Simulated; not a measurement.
# CdSb2Te4, r2SCAN: a self-consistent calculation at fixed positions

Program: an electronic-structure code (development build), plane waves with its own PAW datasets. The cell is a known structure type with other elements put in, at an estimated volume. It was generated, and needn't be a real material.

## Input

Lengths are in Å, energies in eV and positions fractional. Keys for the starting density, mixing and convergence are left out.

```yaml
crystal:
  lattice:
    - [0.0, 6.324451, 0.0]
    - [6.324451, 0.0, 0.0]
    - [3.162225, 3.162225, -6.129309]
  atoms:
    - { symbol: Cd, position: [0.0, 0.0, 0.0] }
    - { symbol: Sb, position: [0.75, 0.25, 0.5] }
    - { symbol: Sb, position: [0.5, 0.5, 0.0] }
    - { symbol: Te, position: [0.395, 0.405, 0.73] }
    - { symbol: Te, position: [0.595, 0.125, 0.27] }
    - { symbol: Te, position: [0.875, 0.865, 0.73] }
    - { symbol: Te, position: [0.135, 0.605, 0.27] }
kpoints:
  mp_grid: { grid: [3, 3, 3], shift: [0.0, 0.0, 0.5] }
magnetization:
  spin_polarized: false
scf:
  occupations: { method: fermi_dirac }
  lower_state_search: "off"
hamiltonian:
  pseudopotentials: { kind: paw }
  xc: r2scan
basis:
  ecutwfc: 500
```

## Result

- Free energy: -49243.2758 eV per cell, -7034.7537 eV per atom (its zero depends on the PAW datasets)
- Energy extrapolated to zero smearing: -49243.2396 eV per cell
- Valence electrons: 114
- k-points at the start of the run: 6
- Spin: not polarised

Electrons near each atom are the smooth valence density's integral over a sphere (radii in Å: Cd 1.40, Sb 1.40, Te 1.40). The spheres may overlap, only waves up to 11 Å⁻¹ are summed, and the values aren't ionic charges.

| Atom | Electrons |
|---|---|
| Cd 1 | 18.64 |
| Sb 2 | 13.24 |
| Sb 3 | 13.26 |
| Te 4 | 14.23 |
| Te 5 | 14.23 |
| Te 6 | 14.23 |
| Te 7 | 14.23 |

Long-wave Fourier components of the smooth valence density, as its integral over the cell times exp(-iG·r), in electrons:

| h k l | d, Å | Re | Im |
|---|---|---|---|
| 0 0 1 | 6.129 | 10.9 | 0.00 |
| 0 1 0 | 5.620 | 1.72 | -11.1 |
| 0 1 1 | 5.620 | 1.72 | 11.1 |
| 1 0 0 | 5.620 | 1.72 | 11.1 |
| 1 0 1 | 5.620 | 1.72 | -11.1 |
| 1 1 1 | 4.472 | 16.7 | 0.00 |
| 1 -1 0 | 4.472 | 16.7 | 0.00 |
| 1 1 0 | 3.613 | 35.1 | 42.7 |
| 1 1 2 | 3.613 | 35.1 | -42.7 |
| 1 -1 1 | 3.613 | 35.1 | 42.7 |
| 1 -1 -1 | 3.613 | 35.1 | -42.7 |
| 0 1 2 | 3.432 | 8.07 | -10.4 |
| 0 1 -1 | 3.432 | 8.07 | 10.4 |
| 1 0 2 | 3.432 | 8.07 | 10.4 |

This state isn't known to be the ground state.
